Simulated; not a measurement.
# Ca10Hg6, r2SCAN: a self-consistent calculation at fixed positions

Program: an electronic-structure code (development build), plane waves with its own PAW datasets. The cell is a slab in vacuum. It was generated, and needn't be a real material.

## Input

Lengths are in Å, energies in eV and positions fractional. Keys for the starting density, mixing and convergence are left out.

```yaml
crystal:
  lattice:
    - [7.828707, 0.0, 0.0]
    - [3.794043, 14.122605, 0.0]
    - [0.0, 0.0, 20.34848787]
  atoms:
    - { symbol: Ca, position: [0.044744, 0.220071, 0.58142053] }
    - { symbol: Ca, position: [0.509655, 0.331811, 0.54863662] }
    - { symbol: Ca, position: [0.572148, 0.56675, 0.45590701] }
    - { symbol: Ca, position: [0.108062, 0.483717, 0.48822483] }
    - { symbol: Ca, position: [0.771574, 0.128201, 0.47108907] }
    - { symbol: Ca, position: [0.233531, 0.204939, 0.44147835] }
    - { symbol: Ca, position: [0.164105, 0.975452, 0.5370177] }
    - { symbol: Ca, position: [0.725741, 0.890036, 0.56680187] }
    - { symbol: Ca, position: [0.091001, 0.728744, 0.51728009] }
    - { symbol: Ca, position: [0.519323, 0.981584, 0.41772146] }
    - { symbol: Hg, position: [0.440939, 0.092304, 0.56219204] }
    - { symbol: Hg, position: [0.819855, 0.359951, 0.46169661] }
    - { symbol: Hg, position: [0.894825, 0.911346, 0.43553052] }
    - { symbol: Hg, position: [0.522522, 0.780208, 0.48610628] }
    - { symbol: Hg, position: [0.348173, 0.545482, 0.58227854] }
    - { symbol: Hg, position: [0.813762, 0.672107, 0.53896147] }
kpoints:
  mp_grid: { grid: [3, 2, 1], shift: [0.0, 0.0, 0.0] }
magnetization:
  spin_polarized: false
scf:
  occupations: { method: fermi_dirac, width: 0.0301 }
  lower_state_search: "off"
hamiltonian:
  pseudopotentials: { kind: paw }
  xc: r2scan
efield:
  axis: 3
  dipole_correction: true
basis:
  ecutwfc: 500
```

## Result

- Free energy: -101179.8222 eV per cell, -6323.7389 eV per atom (its zero depends on the PAW datasets)
- Energy extrapolated to zero smearing: -101179.7929 eV per cell
- Valence electrons: 220
- k-points at the start of the run: 4
- Spin: not polarised

Electrons near each atom are the smooth valence density's integral over a sphere (radii in Å: Ca 1.40, Hg 1.40). The spheres may overlap, only waves up to 11 Å⁻¹ are summed, and the values aren't ionic charges.

| Atom | Electrons |
|---|---|
| Ca 1 | 8.34 |
| Ca 2 | 8.32 |
| Ca 3 | 8.31 |
| Ca 4 | 8.32 |
| Ca 5 | 8.35 |
| Ca 6 | 8.35 |
| Ca 7 | 8.33 |
| Ca 8 | 8.39 |
| Ca 9 | 8.48 |
| Ca 10 | 8.40 |
| Hg 11 | 18.62 |
| Hg 12 | 18.59 |
| Hg 13 | 18.64 |
| Hg 14 | 18.65 |
| Hg 15 | 18.59 |
| Hg 16 | 18.74 |

Long-wave Fourier components of the smooth valence density, as its integral over the cell times exp(-iG·r), in electrons:

| h k l | d, Å | Re | Im |
|---|---|---|---|
| 0 0 1 | 20.349 | -205 | 9.41 |
| 0 1 0 | 14.123 | 9.42 | 13.8 |
| 0 1 1 | 11.602 | -8.21 | -22.6 |
| 0 1 -1 | 11.602 | -7.32 | -5.75 |
| 0 0 2 | 10.174 | 163 | -15.5 |
| 0 1 2 | 8.255 | 4.87 | 28.5 |
| 0 1 -2 | 8.255 | 1.72 | 1.64 |
| 1 0 0 | 7.561 | -13.9 | 19.9 |
| 1 1 0 | 7.527 | -18.4 | 2.58 |
| 1 0 1 | 7.087 | 25.9 | -28.3 |
| 1 0 -1 | 7.087 | -1.79 | -12.1 |
| 0 2 0 | 7.061 | 4.16 | -3.67 |
| 1 1 1 | 7.060 | 10.7 | -3.86 |
| 1 1 -1 | 7.060 | 23.9 | 2.60 |

This state isn't known to be the ground state.
